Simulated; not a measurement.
# Th2Te2, a composed functional: a self-consistent calculation at fixed positions

Program: an electronic-structure code (development build), plane waves with its own PAW datasets. The cell is a known structure type with other elements put in, at an estimated volume. It was generated, and needn't be a real material.

## Input

Lengths are in Å, energies in eV and positions fractional. Keys for the starting density, mixing and convergence are left out.

```yaml
crystal:
  lattice:
    - [4.291933, 0.0, 0.0]
    - [-2.145966, 3.716925, 0.0]
    - [0.0, 0.0, 7.216918]
  atoms:
    - { symbol: Th, position: [0.3333, 0.6667, 0.25] }
    - { symbol: Th, position: [0.6666, 0.3333, 0.75] }
    - { symbol: Te, position: [0.0, 0.0, 0.0] }
    - { symbol: Te, position: [0.0, 0.0, 0.5] }
kpoints:
  mp_grid: { grid: [5, 5, 3], shift: [0.0, 0.0, 0.0] }
magnetization:
  spin_polarized: false
scf:
  occupations: { method: fermi_dirac }
  lower_state_search: "off"
hamiltonian:
  pseudopotentials: { kind: paw }
  xc:
    exchange: { pbe: { weight: 1.0, kappa: 0.803, mu: 0.1861 } }
    correlation: { pbe: { weight: 1.0, beta: 0.0567 } }
basis:
  ecutwfc: 420
```

## Result

- Free energy: -40262.4948 eV per cell, -10065.6237 eV per atom (its zero depends on the PAW datasets)
- Energy extrapolated to zero smearing: -40262.4393 eV per cell
- Valence electrons: 56
- k-points at the start of the run: 18
- Spin: not polarised

Electrons near each atom are the smooth valence density's integral over a sphere (radii in Å: Th 1.40, Te 1.40). The spheres may overlap, only waves up to 11 Å⁻¹ are summed, and the values aren't ionic charges.

| Atom | Electrons |
|---|---|
| Th 1 | 8.65 |
| Th 2 | 8.65 |
| Te 3 | 14.42 |
| Te 4 | 14.42 |

Long-wave Fourier components of the smooth valence density, as the integral over the cell of the density times exp(-iG·r), in electrons:

| h k l | d, Å | Re | Im |
|---|---|---|---|
| 0 1 0 | 3.717 | 16.6 | 0.00 |
| 1 -1 0 | 3.717 | 16.6 | 0.00 |
| 1 0 0 | 3.717 | 16.6 | 0.00 |
| 0 0 2 | 3.608 | 11.1 | 0.00 |
| 0 1 1 | 3.304 | 7.83 | 0.00 |
| 0 1 -1 | 3.304 | -7.83 | 0.00 |
| 1 -1 1 | 3.304 | 7.83 | 0.00 |
| 1 -1 -1 | 3.304 | -7.83 | 0.00 |
| 1 0 1 | 3.304 | -7.83 | 0.00 |
| 1 0 -1 | 3.304 | 7.83 | 0.00 |
| 0 1 2 | 2.589 | 19.0 | 0.00 |
| 0 1 -2 | 2.589 | 19.0 | 0.00 |
| 1 0 2 | 2.589 | 19.0 | 0.00 |
| 1 0 -2 | 2.589 | 19.0 | 0.00 |

This state isn't known to be the ground state.
